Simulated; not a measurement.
# Sr2F2Bi2S4, PBE: a self-consistent calculation at fixed positions

Program: an electronic-structure code (development build), plane waves with its own PAW datasets. The cell is strained, with displaced atoms. It was generated, and needn't be a real material.

## Input

Lengths are in Å, energies in eV and positions fractional. Keys for the starting density, mixing and convergence are left out.

```yaml
crystal:
  lattice:
    - [4.213118, 0.02611, 0.027321]
    - [0.02611, 4.070796, 0.042819]
    - [0.092527, 0.145012, 14.30331]
  atoms:
    - { symbol: Sr, position: [0.245846, 0.216348, 0.100171] }
    - { symbol: Sr, position: [0.718193, 0.753615, 0.900684] }
    - { symbol: F, position: [0.736555, 0.264169, 0.003845] }
    - { symbol: F, position: [0.240069, 0.757832, 0.004715] }
    - { symbol: Bi, position: [0.231106, 0.27418, 0.617698] }
    - { symbol: Bi, position: [0.772587, 0.805828, 0.358552] }
    - { symbol: S, position: [0.26838, 0.18326, 0.3693] }
    - { symbol: S, position: [0.700959, 0.762607, 0.621259] }
    - { symbol: S, position: [0.248583, 0.239889, 0.809008] }
    - { symbol: S, position: [0.716345, 0.761994, 0.179079] }
kpoints:
  mp_grid: { grid: [4, 5, 2], shift: [0.5, 0.0, 0.0] }
magnetization:
  spin_polarized: false
scf:
  occupations: { method: fermi_dirac }
  lower_state_search: "off"
hamiltonian:
  pseudopotentials: { kind: paw }
  xc: pbe
basis:
  ecutwfc: 420
```

## Result

- Free energy: -37118.1531 eV per cell, -3711.8153 eV per atom (its zero depends on the PAW datasets)
- Energy extrapolated to zero smearing: -37118.1455 eV per cell
- Valence electrons: 88
- k-points at the start of the run: 20
- Spin: not polarised

Electrons near each atom are the smooth valence density's integral over a sphere (radii in Å: Sr 1.40, F 0.96, Bi 1.40, S 1.32). The spheres may overlap, only waves up to 11 Å⁻¹ are summed, and the values aren't ionic charges.

| Atom | Electrons |
|---|---|
| Sr 1 | 8.05 |
| Sr 2 | 8.00 |
| F 3 | 6.72 |
| F 4 | 6.72 |
| Bi 5 | 12.56 |
| Bi 6 | 12.69 |
| S 7 | 5.27 |
| S 8 | 5.18 |
| S 9 | 5.22 |
| S 10 | 5.30 |

Long-wave Fourier components of the smooth valence density, as the integral over the cell of the density times exp(-iG·r), in electrons:

| h k l | d, Å | Re | Im |
|---|---|---|---|
| 0 0 1 | 14.300 | 6.06 | -1.95 |
| 0 0 2 | 7.150 | 9.84 | -1.53 |
| 0 0 3 | 4.767 | 23.0 | 2.30 |
| 1 0 0 | 4.213 | -1.07 | -0.42 |
| 0 1 0 | 4.070 | 5.60 | 0.03 |
| 1 0 1 | 4.055 | 7.07 | 0.36 |
| 1 0 -1 | 4.027 | -10.9 | 2.00 |
| 0 1 1 | 3.936 | 7.52 | -3.93 |
| 0 1 -1 | 3.893 | -9.83 | 6.53 |
| 1 0 2 | 3.650 | -17.3 | -1.65 |
| 1 0 -2 | 3.609 | 16.9 | -2.12 |
| 0 0 4 | 3.575 | -21.5 | -7.41 |
| 0 1 2 | 3.569 | -17.5 | 2.79 |
| 0 1 -2 | 3.506 | 15.3 | -6.17 |

This state isn't known to be the ground state.
